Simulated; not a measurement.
# Ge4Ce2, PBE: a self-consistent calculation at fixed positions

Program: an electronic-structure code (development build), plane waves with its own PAW datasets. The cell is strained, with displaced atoms. It was generated, and needn't be a real material.

## Input

Lengths are in Å, energies in eV and positions fractional. Keys for the starting density, mixing and convergence are left out.

```yaml
crystal:
  lattice:
    - [0.053553, 4.367384, -0.00445]
    - [4.101164, 0.053553, 0.052241]
    - [1.989369, 2.217964, -6.630439]
  atoms:
    - { symbol: Ge, position: [0.453525, 0.465987, 0.166034] }
    - { symbol: Ge, position: [0.152382, 0.675489, 0.657567] }
    - { symbol: Ge, position: [0.351582, 0.886066, 0.338798] }
    - { symbol: Ge, position: [0.549607, 0.416825, 0.846368] }
    - { symbol: Ce, position: [0.943577, 0.054251, 0.015809] }
    - { symbol: Ce, position: [0.682855, 0.274209, 0.512575] }
kpoints:
  mp_grid: { grid: [4, 5, 3], shift: [0.5, 0.0, 0.0] }
magnetization:
  spin_polarized: true
scf:
  occupations: { method: cold, width: 0.2293 }
hamiltonian:
  pseudopotentials: { kind: paw }
  xc: pbe
basis:
  ecutwfc: 420
```

## Result

- Free energy: -30331.1008 eV per cell, -5055.1835 eV per atom (its zero depends on the PAW datasets)
- Energy extrapolated to zero smearing: -30331.0741 eV per cell
- Valence electrons: 80
- k-points at the start of the run: 30
- Spin: collinear
- Total spin moment of the cell: about 0.9 μB

Electrons near each atom are the smooth valence density's integral over a sphere (radii in Å: Ge 1.40, Ce 1.40). The spheres may overlap, only waves up to 11 Å⁻¹ are summed, and the values aren't ionic charges. The spin moments are the program's own, from other spheres that don't overlap.

| Atom | Electrons | Spin moment, μB |
|---|---|---|
| Ge 1 | 13.48 | 0.00 |
| Ge 2 | 13.41 | 0.00 |
| Ge 3 | 13.60 | 0.00 |
| Ge 4 | 13.51 | 0.01 |
| Ce 5 | 9.54 | 0.38 |
| Ce 6 | 9.54 | 0.29 |

Long-wave Fourier components of the smooth valence density, as the integral over the cell of the density times exp(-iG·r), in electrons:

| h k l | d, Å | Re | Im |
|---|---|---|---|
| 0 0 1 | 6.653 | -0.09 | -0.86 |
| 1 0 1 | 4.152 | -7.94 | 17.1 |
| 1 0 0 | 4.145 | -18.1 | -9.18 |
| 0 1 0 | 3.946 | -11.8 | 0.33 |
| 0 1 1 | 3.889 | -4.57 | -19.7 |
| 0 0 2 | 3.326 | -6.73 | -1.49 |
| 1 0 2 | 3.116 | 6.20 | 1.41 |
| 1 0 -1 | 3.107 | 1.44 | -3.33 |
| 0 1 -1 | 3.050 | -6.66 | 0.13 |
| 1 1 1 | 3.027 | -6.18 | 6.37 |
| 0 1 2 | 2.972 | 13.5 | 0.94 |
| 1 -1 0 | 2.951 | -3.22 | -9.43 |
| 1 1 0 | 2.773 | 30.0 | 6.49 |
| 1 1 2 | 2.737 | 16.1 | -4.27 |

This state isn't known to be the ground state. An open f shell has many self-consistent states, and a run often ends in a higher one.
